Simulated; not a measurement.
# MgGeLi2, a composed functional: a self-consistent calculation at fixed positions

Program: an electronic-structure code (development build), plane waves with its own PAW datasets. The cell is a known structure type with other elements put in, at an estimated volume. It was generated, and needn't be a real material.

## Input

Lengths are in Å, energies in eV and positions fractional. Keys for the starting density, mixing and convergence are left out.

```yaml
crystal:
  lattice:
    - [0.0, 3.052221, 3.052221]
    - [3.052221, 0.0, 3.052221]
    - [3.052221, 3.052221, 0.0]
  atoms:
    - { symbol: Mg, position: [0.75, 0.75, 0.75] }
    - { symbol: Ge, position: [0.5, 0.5, 0.5] }
    - { symbol: Li, position: [0.0, 0.0, 0.0] }
    - { symbol: Li, position: [0.25, 0.25, 0.25] }
kpoints:
  mp_grid: { grid: [5, 5, 5], shift: [0.0, 0.0, 0.0] }
magnetization:
  spin_polarized: false
scf:
  occupations: { method: fermi_dirac }
  lower_state_search: "off"
hamiltonian:
  pseudopotentials: { kind: paw }
  xc: { exchange: rpbe, correlation: lda }
basis:
  ecutwfc: 420
```

## Result

- Free energy: -6692.0692 eV per cell, -1673.0173 eV per atom (its zero depends on the PAW datasets)
- Energy extrapolated to zero smearing: -6692.0673 eV per cell
- Valence electrons: 30
- k-points at the start of the run: 10
- Spin: not polarised

Electrons near each atom are the smooth valence density's integral over a sphere (radii in Å: Mg 1.40, Ge 1.40, Li 1.40). The spheres may overlap, only waves up to 11 Å⁻¹ are summed, and the values aren't ionic charges.

| Atom | Electrons |
|---|---|
| Mg 1 | 9.23 |
| Ge 2 | 13.19 |
| Li 3 | 2.78 |
| Li 4 | 3.00 |

Long-wave Fourier components of the smooth valence density, as its integral over the cell times exp(-iG·r), in electrons:

| h k l | d, Å | Re | Im |
|---|---|---|---|
| 0 1 0 | 3.524 | -8.70 | 5.55 |
| 1 0 0 | 3.524 | -8.70 | 5.55 |
| 1 1 1 | 3.524 | -8.70 | -5.55 |
| 0 0 1 | 3.524 | -8.70 | 5.55 |
| 0 1 1 | 3.052 | 2.67 | 0.00 |
| 1 0 1 | 3.052 | 2.67 | 0.00 |
| 1 1 0 | 3.052 | 2.67 | 0.00 |
| 1 1 2 | 2.158 | 16.8 | 0.00 |
| 1 2 1 | 2.158 | 16.8 | 0.00 |
| 1 -1 0 | 2.158 | 16.8 | 0.00 |
| 2 1 1 | 2.158 | 16.8 | 0.00 |
| 0 1 -1 | 2.158 | 16.8 | 0.00 |
| 1 0 -1 | 2.158 | 16.8 | 0.00 |
| 0 2 1 | 1.841 | -5.27 | -4.02 |

This state isn't known to be the ground state.
